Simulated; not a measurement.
# Au6Cd10, a composed functional: a self-consistent calculation at fixed positions

Program: an electronic-structure code (development build), plane waves with its own PAW datasets. The cell is strained, with displaced atoms. It was generated, and needn't be a real material.

## Input

Lengths are in Å, energies in eV and positions fractional. Keys for the starting density, mixing and convergence are left out.

```yaml
crystal:
  lattice:
    - [-0.098154, -0.042893, 5.315678]
    - [5.308457, -5.489722, 2.602454]
    - [5.386092, 5.469203, -2.799203]
  atoms:
    - { symbol: Au, position: [0.632818, 0.523962, 0.807491] }
    - { symbol: Au, position: [0.171445, 0.144121, 0.521677] }
    - { symbol: Au, position: [0.321291, 0.489726, 0.170699] }
    - { symbol: Au, position: [0.863725, 0.835342, 0.500571] }
    - { symbol: Au, position: [0.252881, 0.017745, 0.975141] }
    - { symbol: Au, position: [0.748219, 0.966379, 0.002793] }
    - { symbol: Cd, position: [0.228086, 0.839113, 0.301678] }
    - { symbol: Cd, position: [0.057855, 0.676172, 0.84286] }
    - { symbol: Cd, position: [0.823898, 0.151274, 0.683342] }
    - { symbol: Cd, position: [0.887166, 0.299986, 0.146855] }
    - { symbol: Cd, position: [0.348834, 0.312594, 0.84346] }
    - { symbol: Cd, position: [0.391619, 0.865204, 0.689737] }
    - { symbol: Cd, position: [0.737789, 0.670437, 0.123968] }
    - { symbol: Cd, position: [0.54461, 0.148703, 0.319623] }
    - { symbol: Cd, position: [0.769571, 0.473229, 0.493251] }
    - { symbol: Cd, position: [0.25116, 0.497177, 0.514576] }
kpoints:
  mp_grid: { grid: [4, 3, 3], shift: [0.0, 0.5, 0.0] }
magnetization:
  spin_polarized: false
scf:
  occupations: { method: fermi_dirac, width: 0.0106 }
  lower_state_search: "off"
hamiltonian:
  pseudopotentials: { kind: paw }
  xc: { exchange: { b88: 0.31, rpbe: 0.69 }, correlation: pbesol }
basis:
  ecutwfc: 420
```

## Result

- Free energy: -161876.5482 eV per cell, -10117.2843 eV per atom (its zero depends on the PAW datasets)
- Energy extrapolated to zero smearing: -161876.5472 eV per cell
- Valence electrons: 314
- k-points at the start of the run: 19
- Spin: not polarised

Electrons near each atom are the smooth valence density's integral over a sphere (radii in Å: Au 1.40, Cd 1.40). The spheres may overlap, only waves up to 11 Å⁻¹ are summed, and the values aren't ionic charges.

| Atom | Electrons |
|---|---|
| Au 1 | 18.02 |
| Au 2 | 18.00 |
| Au 3 | 17.88 |
| Au 4 | 17.88 |
| Au 5 | 18.00 |
| Au 6 | 18.01 |
| Cd 7 | 18.74 |
| Cd 8 | 18.77 |
| Cd 9 | 18.88 |
| Cd 10 | 18.71 |
| Cd 11 | 18.83 |
| Cd 12 | 18.96 |
| Cd 13 | 18.81 |
| Cd 14 | 18.76 |
| Cd 15 | 18.90 |
| Cd 16 | 18.97 |

Long-wave Fourier components of the smooth valence density, as its integral over the cell times exp(-iG·r), in electrons:

| h k l | d, Å | Re | Im |
|---|---|---|---|
| 0 1 0 | 7.653 | -3.48 | -1.24 |
| 0 0 1 | 7.621 | -5.82 | 9.67 |
| 0 1 -1 | 5.457 | 3.00 | 4.71 |
| 0 1 1 | 5.345 | 0.56 | 8.46 |
| 1 0 -1 | 4.829 | -14.0 | 8.34 |
| 1 1 -1 | 4.807 | -13.4 | 0.55 |
| 1 0 0 | 4.747 | -0.09 | -4.06 |
| 1 1 0 | 4.689 | 5.57 | 2.73 |
| 0 2 0 | 3.827 | 14.5 | -0.84 |
| 0 0 2 | 3.810 | 7.47 | -6.81 |
| 1 1 -2 | 3.639 | 2.26 | 7.01 |
| 1 0 -2 | 3.631 | 2.28 | 24.6 |
| 1 -1 -1 | 3.612 | 8.97 | -11.1 |
| 1 -1 0 | 3.594 | 2.90 | -15.9 |

This state isn't known to be the ground state.
